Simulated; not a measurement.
# Sc2In2Ag4, r2SCAN: a self-consistent calculation at fixed positions

Program: an electronic-structure code (development build), plane waves with its own PAW datasets. The cell is disordered. It was generated, and needn't be a real material.

## Input

Lengths are in Å, energies in eV and positions fractional. Keys for the starting density, mixing and convergence are left out.

```yaml
crystal:
  lattice:
    - [5.348427, 0.123598, -0.459184]
    - [-0.366345, 5.320408, -0.384832]
    - [1.604398, -0.517024, 5.628805]
  atoms:
    - { symbol: Sc, position: [0.838618, 0.380245, 0.352561] }
    - { symbol: Sc, position: [0.24284, 0.762499, 0.279699] }
    - { symbol: In, position: [0.757256, 0.830806, 0.191076] }
    - { symbol: In, position: [0.030551, 0.569955, 0.761817] }
    - { symbol: Ag, position: [0.133957, 0.049659, 0.946323] }
    - { symbol: Ag, position: [0.563061, 0.282635, 0.9937] }
    - { symbol: Ag, position: [0.847905, 0.004005, 0.621698] }
    - { symbol: Ag, position: [0.511962, 0.67684, 0.788369] }
kpoints:
  mp_grid: { grid: [4, 4, 3], shift: [0.5, 0.5, 0.5] }
magnetization:
  spin_polarized: false
scf:
  occupations: { method: fermi_dirac }
  lower_state_search: "off"
hamiltonian:
  pseudopotentials: { kind: paw }
  xc: r2scan
basis:
  ecutwfc: 500
```

## Result

- Free energy: -45919.3223 eV per cell, -5739.9153 eV per atom (its zero depends on the PAW datasets)
- Energy extrapolated to zero smearing: -45919.2501 eV per cell
- Valence electrons: 124
- k-points at the start of the run: 24
- Spin: not polarised

Electrons near each atom are the smooth valence density's integral over a sphere (radii in Å: Sc 1.40, In 1.40, Ag 1.40). The spheres may overlap, only waves up to 11 Å⁻¹ are summed, and the values aren't ionic charges.

| Atom | Electrons |
|---|---|
| Sc 1 | 9.56 |
| Sc 2 | 9.52 |
| In 3 | 11.86 |
| In 4 | 11.65 |
| Ag 5 | 18.31 |
| Ag 6 | 18.17 |
| Ag 7 | 18.31 |
| Ag 8 | 18.26 |

Long-wave Fourier components of the smooth valence density, as the integral over the cell of the density times exp(-iG·r), in electrons:

| h k l | d, Å | Re | Im |
|---|---|---|---|
| 0 0 1 | 5.686 | 22.1 | 18.6 |
| 1 0 0 | 5.274 | 4.89 | 16.0 |
| 0 1 0 | 5.264 | 11.2 | 9.75 |
| 1 0 1 | 4.279 | -14.1 | -13.5 |
| 0 1 -1 | 4.241 | 6.05 | -10.3 |
| 1 -1 0 | 3.738 | 10.1 | 1.94 |
| 1 1 0 | 3.714 | 21.9 | -0.55 |
| 0 1 1 | 3.570 | -1.32 | -10.2 |
| 1 -1 1 | 3.562 | -1.15 | -10.5 |
| 1 0 -1 | 3.554 | -16.9 | -11.2 |
| 1 1 1 | 3.122 | 5.15 | -0.54 |
| 1 1 -1 | 3.096 | 1.21 | -9.98 |
| 0 0 2 | 2.843 | -8.38 | 5.96 |
| 1 -1 -1 | 2.815 | 22.2 | -31.6 |

This state isn't known to be the ground state.
